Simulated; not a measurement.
# VZrF6, a composed functional: a self-consistent calculation at fixed positions

Program: an electronic-structure code (development build), plane waves with its own PAW datasets. The cell is a known structure type with other elements put in, at an estimated volume. It was generated, and needn't be a real material.

## Input

Lengths are in Å, energies in eV and positions fractional. Keys for the starting density, mixing and convergence are left out.

```yaml
crystal:
  lattice:
    - [0.0, 4.0760663, 4.0760663]
    - [4.0760663, 0.0, 4.0760663]
    - [4.0760663, 4.0760663, 0.0]
  atoms:
    - { symbol: V, position: [0.0, 0.0, 0.0] }
    - { symbol: Zr, position: [0.5, 0.5, 0.5] }
    - { symbol: F, position: [0.748, 0.252, 0.252] }
    - { symbol: F, position: [0.252, 0.748, 0.252] }
    - { symbol: F, position: [0.252, 0.748, 0.748] }
    - { symbol: F, position: [0.748, 0.252, 0.748] }
    - { symbol: F, position: [0.252, 0.252, 0.748] }
    - { symbol: F, position: [0.748, 0.748, 0.252] }
kpoints:
  mp_grid: { grid: [4, 4, 4], shift: [0.0, 0.0, 0.0] }
magnetization:
  spin_polarized: false
scf:
  occupations: { method: gaussian, width: 0.0365 }
  lower_state_search: "off"
hamiltonian:
  pseudopotentials: { kind: paw }
  xc: { exchange: r2scan, correlation: pbe }
basis:
  ecutwfc: 500
```

## Result

- Free energy: -11979.0926 eV per cell, -1497.3866 eV per atom (its zero depends on the PAW datasets)
- Energy extrapolated to zero smearing: -11979.0865 eV per cell
- Valence electrons: 67
- k-points at the start of the run: 8
- Spin: not polarised

Electrons near each atom are the smooth valence density's integral over a sphere (radii in Å: V 1.40, Zr 1.40, F 0.96). The spheres may overlap, only waves up to 11 Å⁻¹ are summed, and the values aren't ionic charges.

| Atom | Electrons |
|---|---|
| V 1 | 12.20 |
| Zr 2 | 10.41 |
| F 3 | 6.80 |
| F 4 | 6.80 |
| F 5 | 6.80 |
| F 6 | 6.80 |
| F 7 | 6.80 |
| F 8 | 6.80 |

Long-wave Fourier components of the smooth valence density, as its integral over the cell times exp(-iG·r), in electrons:

| h k l | d, Å | Re | Im |
|---|---|---|---|
| 0 0 1 | 4.707 | 1.56 | 0.00 |
| 0 1 0 | 4.707 | 1.56 | 0.00 |
| 1 0 0 | 4.707 | 1.56 | 0.00 |
| 1 1 1 | 4.707 | 1.56 | 0.00 |
| 0 1 1 | 4.076 | 29.8 | 0.00 |
| 1 0 1 | 4.076 | 29.8 | 0.00 |
| 1 1 0 | 4.076 | 29.8 | 0.00 |
| 0 1 -1 | 2.882 | 2.81 | 0.00 |
| 1 0 -1 | 2.882 | 2.81 | 0.00 |
| 1 1 2 | 2.882 | 2.81 | 0.00 |
| 1 2 1 | 2.882 | 2.81 | 0.00 |
| 1 -1 0 | 2.882 | 2.81 | 0.00 |
| 2 1 1 | 2.882 | 2.81 | 0.00 |
| 0 1 2 | 2.458 | 2.71 | 0.00 |

This state isn't known to be the ground state.
